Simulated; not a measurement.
# O6CaBa2W, r2SCAN: a self-consistent calculation at fixed positions

Program: an electronic-structure code (development build), plane waves with its own PAW datasets. The cell is strained, with displaced atoms. It was generated, and needn't be a real material. It carries a charge of -1 e.

## Input

Lengths are in Å, energies in eV and positions fractional. Keys for the starting density, mixing and convergence are left out.

```yaml
crystal:
  lattice:
    - [-0.048135, 5.802177, -0.009808]
    - [5.980596, -0.048135, 0.015328]
    - [2.955378, 2.883965, -4.2093]
  atoms:
    - { symbol: O, position: [0.277065, 0.227079, 0.989764] }
    - { symbol: O, position: [0.214236, 0.70453, 0.995706] }
    - { symbol: O, position: [0.743573, 0.7705, 0.010265] }
    - { symbol: O, position: [0.780104, 0.274866, 0.001078] }
    - { symbol: Ca, position: [0.50027, 0.457203, 0.025299] }
    - { symbol: Ba, position: [0.765823, 0.260616, 0.493038] }
    - { symbol: Ba, position: [0.260885, 0.770275, 0.533365] }
    - { symbol: W, position: [0.989068, 0.967799, 0.01952] }
    - { symbol: O, position: [0.210365, 0.21368, 0.558308] }
    - { symbol: O, position: [0.795365, 0.775257, 0.431474] }
kpoints:
  mp_grid: { grid: [4, 4, 4], shift: [0.0, 0.0, 0.5] }
magnetization:
  spin_polarized: false
scf:
  occupations: { method: methfessel_paxton, width: 0.2498 }
  lower_state_search: "off"
hamiltonian:
  pseudopotentials: { kind: paw }
  xc: r2scan
total_charge: -1
basis:
  ecutwfc: 500
```

## Result

- Free energy: -27559.6602 eV per cell, -2755.9660 eV per atom (its zero depends on the PAW datasets)
- Energy extrapolated to zero smearing: -27559.6577 eV per cell
- Valence electrons: 81
- k-points at the start of the run: 32
- Spin: not polarised

Electrons near each atom are the smooth valence density's integral over a sphere (radii in Å: O 0.95, Ca 1.40, Ba 1.40, W 1.40). The spheres may overlap, only waves up to 11 Å⁻¹ are summed, and the values aren't ionic charges.

| Atom | Electrons |
|---|---|
| O 1 | 5.75 |
| O 2 | 5.76 |
| O 3 | 5.82 |
| O 4 | 5.75 |
| Ca 5 | 9.29 |
| Ba 6 | 7.42 |
| Ba 7 | 7.47 |
| W 8 | 13.54 |
| O 9 | 5.80 |
| O 10 | 5.91 |

Long-wave Fourier components of the smooth valence density, as the integral over the cell of the density times exp(-iG·r), in electrons:

| h k l | d, Å | Re | Im |
|---|---|---|---|
| 0 1 0 | 4.888 | 4.36 | -0.21 |
| 0 1 1 | 4.864 | 2.62 | 0.29 |
| 1 0 1 | 4.785 | 7.56 | 0.62 |
| 1 0 0 | 4.771 | 6.82 | 0.62 |
| 0 0 1 | 4.212 | 17.5 | -1.61 |
| 1 -1 0 | 4.198 | 15.6 | -4.16 |
| 1 1 1 | 4.130 | 15.6 | 6.98 |
| 0 2 1 | 2.990 | 10.9 | 1.93 |
| 1 -1 1 | 2.982 | 10.1 | -4.81 |
| 1 -1 -1 | 2.965 | 10.8 | 0.49 |
| 1 1 0 | 2.951 | 9.85 | 3.24 |
| 1 1 2 | 2.947 | 9.36 | -1.65 |
| 2 0 1 | 2.901 | 10.5 | -1.61 |
| 1 -2 0 | 2.555 | 6.83 | -0.03 |

This state isn't known to be the ground state.
